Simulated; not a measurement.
# Ca3I6, r2SCAN: a self-consistent calculation at fixed positions

Program: an electronic-structure code (development build), plane waves with its own PAW datasets. The cell is a slab in vacuum. It was generated, and needn't be a real material.

## Input

Lengths are in Å, energies in eV and positions fractional. Keys for the starting density, mixing and convergence are left out.

```yaml
crystal:
  lattice:
    - [7.2448, 0.0, 0.0]
    - [-0.129585, -4.554888, 0.0]
    - [0.0, 0.0, 27.52735638]
  atoms:
    - { symbol: Ca, position: [0.003497, 0.232961, 0.35262172] }
    - { symbol: Ca, position: [0.057647, 0.747485, 0.49651683] }
    - { symbol: Ca, position: [0.036542, 0.050528, 0.63788938] }
    - { symbol: I, position: [0.256774, 0.688195, 0.40241112] }
    - { symbol: I, position: [0.30262, 0.194582, 0.53919387] }
    - { symbol: I, position: [0.342074, 0.659601, 0.69121626] }
    - { symbol: I, position: [0.743109, 0.730243, 0.30878374] }
    - { symbol: I, position: [0.76443, 0.172017, 0.46299134] }
    - { symbol: I, position: [0.782887, 0.603306, 0.59522673] }
kpoints:
  mp_grid: { grid: [3, 4, 1], shift: [0.0, 0.5, 0.0] }
magnetization:
  spin_polarized: false
scf:
  occupations: { method: cold, width: 0.166 }
  lower_state_search: "off"
hamiltonian:
  pseudopotentials: { kind: paw }
  xc: r2scan
efield:
  axis: 3
  dipole_correction: true
basis:
  ecutwfc: 500
```

## Result

- Free energy: -50647.6768 eV per cell, -5627.5196 eV per atom (its zero depends on the PAW datasets)
- Energy extrapolated to zero smearing: -50647.6768 eV per cell
- Valence electrons: 132
- k-points at the start of the run: 6
- Spin: not polarised

Electrons near each atom are the smooth valence density's integral over a sphere (radii in Å: Ca 1.40, I 1.40). The spheres may overlap, only waves up to 11 Å⁻¹ are summed, and the values aren't ionic charges.

| Atom | Electrons |
|---|---|
| Ca 1 | 8.25 |
| Ca 2 | 8.37 |
| Ca 3 | 8.25 |
| I 4 | 15.16 |
| I 5 | 15.15 |
| I 6 | 15.08 |
| I 7 | 15.11 |
| I 8 | 15.12 |
| I 9 | 15.13 |

Long-wave Fourier components of the smooth valence density, as its integral over the cell times exp(-iG·r), in electrons:

| h k l | d, Å | Re | Im |
|---|---|---|---|
| 0 0 1 | 27.527 | -95.0 | -0.53 |
| 0 0 2 | 13.764 | 21.9 | -0.06 |
| 0 0 3 | 9.176 | 19.4 | 1.45 |
| 1 0 0 | 7.242 | 14.5 | -2.17 |
| 1 0 1 | 7.004 | 3.99 | -4.56 |
| 1 0 -1 | 7.004 | -31.3 | 10.1 |
| 0 0 4 | 6.882 | -9.26 | -2.16 |
| 1 0 2 | 6.409 | 2.75 | 1.75 |
| 1 0 -2 | 6.409 | 14.7 | -8.15 |
| 1 0 3 | 5.685 | -18.9 | 5.01 |
| 1 0 -3 | 5.685 | 22.3 | -1.88 |
| 0 0 5 | 5.505 | -13.7 | 1.06 |
| 1 0 4 | 4.989 | 11.9 | -4.59 |
| 1 0 -4 | 4.989 | -32.6 | 6.72 |

This state isn't known to be the ground state.
